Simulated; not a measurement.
# RuPu, PBE +U: a self-consistent calculation at fixed positions

Program: an electronic-structure code (development build), plane waves with its own PAW datasets. The cell matches entry 1522325 of the Crystallography Open Database, at 1.022 times its volume per atom.

## Input

Lengths are in Å, energies in eV and positions fractional. Keys for the starting density, mixing and convergence are left out.

```yaml
crystal:
  lattice:
    - [3.38832103, 0.0, 0.0]
    - [0.0, 3.38832103, 0.0]
    - [0.0, 0.0, 3.38832103]
  atoms:
    - { symbol: Ru, position: [0.5, 0.5, 0.5] }
    - { symbol: Pu, position: [0.0, 0.0, 0.0] }
kpoints:
  mp_grid: { grid: [5, 5, 5], shift: [0.5, 0.5, 0.5] }
magnetization:
  spin_polarized: true
scf:
  occupations: { method: fermi_dirac }
hamiltonian:
  pseudopotentials: { kind: paw }
  xc: pbe
  hubbard:
    projectors: all-electron-ortho-atomic
    sites: [{ species: Pu, l: f, u_eff: 3.66 }]
basis:
  ecutwfc: 420
```

## Result

- Free energy: -20949.2304 eV per cell, -10474.6152 eV per atom (its zero depends on the PAW datasets)
- Energy extrapolated to zero smearing: -20949.2115 eV per cell
- Valence electrons: 32
- k-points at the start of the run: 63 (the crystal's symmetry wasn't imposed)
- Spin: collinear
- Total spin moment of the cell: about 4.8 μB

Electrons near each atom are the smooth valence density's integral over a sphere (radii in Å: Ru 1.40, Pu 1.40). The spheres may overlap, only waves up to 11 Å⁻¹ are summed, and the values aren't ionic charges. The spin moments are the program's own, from other spheres that don't overlap.

| Atom | Electrons | Spin moment, μB |
|---|---|---|
| Ru 1 | 15.23 | -0.38 |
| Pu 2 | 13.48 | 4.77 |

Eigenvalues of the Hubbard occupation matrices (spin up; spin down):

- Pu 2 5f: 0.06 0.06 0.96 0.97 0.97 0.97 0.98; 0.01 0.01 0.01 0.02 0.02 0.02 0.03

Long-wave Fourier components of the smooth valence density, as the integral over the cell of the density times exp(-iG·r), in electrons:

| h k l | d, Å | Re | Im |
|---|---|---|---|
| 0 0 1 | 3.388 | -2.13 | 0.00 |
| 0 1 0 | 3.388 | -2.13 | 0.00 |
| 1 0 0 | 3.388 | -2.13 | 0.00 |
| 0 1 1 | 2.396 | 12.7 | 0.00 |
| 0 1 -1 | 2.396 | 12.7 | 0.00 |
| 1 0 1 | 2.396 | 12.8 | 0.00 |
| 1 0 -1 | 2.396 | 12.8 | 0.00 |
| 1 1 0 | 2.396 | 12.8 | 0.00 |
| 1 -1 0 | 2.396 | 12.8 | 0.00 |
| 1 1 1 | 1.956 | -2.26 | 0.00 |
| 1 1 -1 | 1.956 | -2.26 | 0.00 |
| 1 -1 1 | 1.956 | -2.26 | 0.00 |
| 1 -1 -1 | 1.956 | -2.26 | 0.00 |
| 0 0 2 | 1.694 | 6.18 | 0.00 |

This state isn't known to be the ground state. An open f shell has many self-consistent states, and a run often ends in a higher one.
